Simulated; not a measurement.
# S, PBE: a self-consistent calculation at fixed positions

Program: an electronic-structure code (development build), plane waves with its own PAW datasets. The system is an isolated atom, molecule or cluster in a periodic box.

## Input

Lengths are in Å, energies in eV and positions fractional. Keys for the starting density, mixing and convergence are left out.

```yaml
crystal:
  lattice:
    - [5.719882, 0.0, 0.0]
    - [0.0, 5.89294, 0.0]
    - [0.0, 0.0, 7.660796]
  atoms:
    - { symbol: S, position: [0.503717, 0.868982, 0.5358] }
kpoints:
  mp_grid: { grid: [1, 1, 1], shift: [0.0, 0.0, 0.0] }
magnetization:
  spin_polarized: false
scf:
  occupations: { method: fermi_dirac }
  lower_state_search: "off"
hamiltonian:
  pseudopotentials: { kind: paw }
  xc: pbe
basis:
  ecutwfc: 420
```

## Result

- Free energy: -898.2632 eV per cell, -898.2632 eV per atom (its zero depends on the PAW datasets)
- Energy extrapolated to zero smearing: -898.0724 eV per cell
- Valence electrons: 6
- k-points at the start of the run: 1
- Spin: not polarised

Electrons near each atom are the smooth valence density's integral over a sphere (radii in Å: S 1.32). The spheres may overlap, only waves up to 11 Å⁻¹ are summed, and the values aren't ionic charges.

| Atom | Electrons |
|---|---|
| S 1 | 4.71 |

Long-wave Fourier components of the smooth valence density, as its integral over the cell times exp(-iG·r), in electrons:

| h k l | d, Å | Re | Im |
|---|---|---|---|
| 0 0 1 | 7.661 | -5.07 | 1.16 |
| 0 1 0 | 5.893 | 3.23 | 3.48 |
| 1 0 0 | 5.720 | -4.69 | 0.11 |
| 0 1 1 | 4.671 | -3.42 | -2.33 |
| 0 1 -1 | 4.671 | -2.07 | -3.59 |
| 1 0 1 | 4.583 | 3.96 | -1.00 |
| 1 0 -1 | 4.583 | 4.00 | 0.82 |
| 1 1 0 | 4.104 | -2.60 | -2.68 |
| 1 -1 0 | 4.104 | -2.48 | 2.80 |
| 0 0 2 | 3.830 | 3.10 | -1.50 |
| 1 1 1 | 3.618 | 2.74 | 1.78 |
| 1 1 -1 | 3.618 | 1.70 | 2.79 |
| 1 -1 1 | 3.618 | 1.56 | -2.87 |
| 1 -1 -1 | 3.618 | 2.65 | -1.90 |

This state isn't known to be the ground state.
